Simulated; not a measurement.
# GeK, PBE with spin-orbit coupling: a self-consistent calculation at fixed positions

Program: an electronic-structure code (development build), plane waves with its own PAW datasets. The cell is a crystal's, with a point defect. It was generated, and needn't be a real material.

## Input

Lengths are in Å, energies in eV and positions fractional. Keys for the starting density, mixing and convergence are left out.

```yaml
crystal:
  lattice:
    - [-0.020053, 3.291111, 3.301829]
    - [3.295208, -0.001301, 3.283077]
    - [3.308325, 3.285476, -0.014418]
  atoms:
    - { symbol: Ge, position: [0.916349, 0.022401, 0.011286] }
    - { symbol: K, position: [0.192446, 0.348496, 0.188567] }
kpoints:
  mp_grid: { grid: [5, 5, 5], shift: [0.5, 0.5, 0.0] }
magnetization:
  noncollinear: true
  spin_orbit: true
scf:
  occupations: { method: gaussian, width: 0.0341 }
hamiltonian:
  pseudopotentials: { kind: paw_fr }
  xc: pbe
basis:
  ecutwfc: 420
```

## Result

- Free energy: -5829.9526 eV per cell, -2914.9763 eV per atom (its zero depends on the PAW datasets)
- Energy extrapolated to zero smearing: -5829.9517 eV per cell
- Valence electrons: 23
- k-points at the start of the run: 63
- Spin: spinor wavefunctions, with every site's spin moment under 0.01 μB

Electrons near each atom are the smooth valence density's integral over a sphere (radii in Å: Ge 1.40, K 1.40). The spheres may overlap, only waves up to 11 Å⁻¹ are summed, and the values aren't ionic charges.

| Atom | Electrons |
|---|---|
| Ge 1 | 12.63 |
| K 2 | 8.01 |

Long-wave Fourier components of the smooth valence density, as its integral over the cell times exp(-iG·r), in electrons:

| h k l | d, Å | Re | Im |
|---|---|---|---|
| 1 0 0 | 3.828 | 11.5 | -0.14 |
| 0 0 1 | 3.819 | 13.1 | -6.33 |
| 0 1 0 | 3.799 | 7.33 | -6.34 |
| 1 1 1 | 3.797 | 9.50 | 9.25 |
| 0 1 1 | 3.312 | 4.58 | -0.86 |
| 1 1 0 | 3.300 | 4.05 | 5.17 |
| 1 0 1 | 3.289 | 5.06 | 0.73 |
| 1 0 -1 | 2.349 | 10.6 | 4.51 |
| 1 -1 0 | 2.336 | 8.59 | 8.25 |
| 1 1 2 | 2.331 | 11.2 | 3.84 |
| 2 1 1 | 2.331 | 8.81 | 7.86 |
| 0 1 -1 | 2.328 | 10.2 | -3.78 |
| 1 2 1 | 2.326 | 11.4 | -0.38 |
| 1 -1 -1 | 2.002 | 3.76 | 7.36 |

This state isn't known to be the ground state.
